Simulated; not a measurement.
# MnSb2, a composed functional: a self-consistent calculation at fixed positions

Program: an electronic-structure code (development build), plane waves with its own PAW datasets. The cell is a known structure type with other elements put in, at an estimated volume. It was generated, and needn't be a real material.

## Input

Lengths are in Å, energies in eV and positions fractional. Keys for the starting density, mixing and convergence are left out.

```yaml
crystal:
  lattice:
    - [3.63273, 0.0, 0.0]
    - [-1.816365, 3.146039, 0.0]
    - [0.0, 0.0, 6.249796]
  atoms:
    - { symbol: Mn, position: [0.0, 0.0, 0.0] }
    - { symbol: Sb, position: [0.6667, 0.3333, 0.2628] }
    - { symbol: Sb, position: [0.3333, 0.6667, 0.7372] }
kpoints:
  mp_grid: { grid: [4, 4, 2], shift: [0, 0, 0] }
magnetization:
  spin_polarized: false
scf:
  occupations: { method: fermi_dirac, width: 0.1066 }
hamiltonian:
  pseudopotentials: { kind: paw }
  xc:
    exchange: pbe
    correlation: pbe
    exx: { coeff: 0.403, omega: 0.121 }
basis:
  ecutwfc: 420
```

## Result

The hybrid ran on the mesh above. Its free energy and density were then corrected to a 6×6×3 mesh, by adding the change that a PBE run showed between the two meshes.

- Free energy: -16876.4927 eV per cell, -5625.4976 eV per atom (its zero depends on the PAW datasets)
- Valence electrons: 45
- k-points at the start of the run: 14
- Spin: not polarised

Electrons near each atom are the smooth valence density's integral over a sphere (radii in Å: Mn 1.40, Sb 1.40). The spheres may overlap, only waves up to 11 Å⁻¹ are summed, and the values aren't ionic charges.

| Atom | Electrons |
|---|---|
| Mn 1 | 14.54 |
| Sb 2 | 13.03 |
| Sb 3 | 13.03 |

Long-wave Fourier components of the smooth valence density, as its integral over the cell times exp(-iG·r), in electrons:

| h k l | d, Å | Re | Im |
|---|---|---|---|
| 0 0 1 | 6.250 | 11.5 | 0.00 |
| 1 0 0 | 3.146 | 1.52 | 0.00 |
| 0 1 0 | 3.146 | 1.52 | 0.00 |
| 1 -1 0 | 3.146 | 1.54 | 0.00 |
| 0 0 2 | 3.125 | -7.27 | 0.00 |
| 1 0 1 | 2.810 | 25.0 | 0.00 |
| 1 0 -1 | 2.810 | -3.85 | 0.00 |
| 0 1 1 | 2.810 | -3.85 | 0.00 |
| 0 1 -1 | 2.810 | 25.0 | 0.00 |
| 1 -1 1 | 2.810 | -3.78 | 0.00 |
| 1 -1 -1 | 2.810 | 25.0 | 0.00 |
| 1 0 2 | 2.217 | 12.8 | 0.00 |
| 1 0 -2 | 2.217 | 16.6 | 0.00 |
| 0 1 2 | 2.217 | 16.6 | 0.00 |

This state isn't known to be the ground state.
